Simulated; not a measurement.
# Pb2Pd2O4, r2SCAN with spin-orbit coupling: a self-consistent calculation at fixed positions

Program: an electronic-structure code (development build), plane waves with its own PAW datasets. The cell is strained, with displaced atoms. It was generated, and needn't be a real material.

## Input

Lengths are in Å, energies in eV and positions fractional. Keys for the starting density, mixing and convergence are left out.

```yaml
crystal:
  lattice:
    - [0.001959, 0.00031, 4.739199]
    - [4.806508, -2.772962, 2.371406]
    - [4.807585, 2.778219, -2.367429]
  atoms:
    - { symbol: Pb, position: [0.00953, 0.763496, 0.241224] }
    - { symbol: Pb, position: [0.958299, 0.258612, 0.732865] }
    - { symbol: Pd, position: [0.505322, 0.010904, 0.510737], spin: 1, spin_axis: [0.79645, 0.46026, -0.3922] }
    - { symbol: Pd, position: [0.501823, 0.505488, 0.994917], spin: 1, spin_axis: [0.79645, 0.46026, -0.3922] }
    - { symbol: O, position: [0.995366, 0.360682, 0.350739] }
    - { symbol: O, position: [0.501658, 0.161422, 0.127773] }
    - { symbol: O, position: [0.975585, 0.656974, 0.635002] }
    - { symbol: O, position: [0.509404, 0.841244, 0.853125] }
kpoints:
  mp_grid: { grid: [5, 4, 4], shift: [0.0, 0.5, 0.0] }
magnetization:
  noncollinear: true
  spin_orbit: true
scf:
  occupations: { method: fermi_dirac }
hamiltonian:
  pseudopotentials: { kind: paw_fr }
  xc: r2scan
basis:
  ecutwfc: 500
```

## Result

- Free energy: -40002.4015 eV per cell, -5000.3002 eV per atom (its zero depends on the PAW datasets)
- Energy extrapolated to zero smearing: -40002.3949 eV per cell
- Valence electrons: 88
- k-points at the start of the run: 80
- Spin: spinor wavefunctions, with every site's spin moment under 0.01 μB

Electrons near each atom are the smooth valence density's integral over a sphere (radii in Å: Pb 1.40, Pd 1.40, O 0.95). The spheres may overlap, only waves up to 11 Å⁻¹ are summed, and the values aren't ionic charges.

| Atom | Electrons |
|---|---|
| Pb 1 | 11.95 |
| Pb 2 | 11.92 |
| Pd 3 | 17.35 |
| Pd 4 | 17.43 |
| O 5 | 5.64 |
| O 6 | 5.62 |
| O 7 | 5.62 |
| O 8 | 5.66 |

Long-wave Fourier components of the smooth valence density, as the integral over the cell of the density times exp(-iG·r), in electrons:

| h k l | d, Å | Re | Im |
|---|---|---|---|
| 0 0 1 | 4.810 | -0.27 | 1.55 |
| 0 1 1 | 4.807 | -14.5 | 2.16 |
| 0 1 0 | 4.805 | -0.36 | -0.23 |
| 1 1 0 | 4.252 | -8.87 | 0.94 |
| 1 0 -1 | 4.249 | -9.76 | 1.49 |
| 1 0 0 | 3.605 | -8.95 | 3.56 |
| 1 1 -1 | 3.604 | 8.89 | 0.30 |
| 1 1 1 | 2.886 | 36.9 | -0.56 |
| 1 0 -2 | 2.884 | -37.4 | 0.33 |
| 1 2 0 | 2.884 | -34.7 | 3.19 |
| 1 -1 -1 | 2.882 | 36.6 | 1.79 |
| 0 1 2 | 2.777 | -1.16 | -3.22 |
| 0 1 -1 | 2.776 | -18.7 | 1.35 |
| 0 2 1 | 2.774 | 0.66 | 0.90 |

This state isn't known to be the ground state.
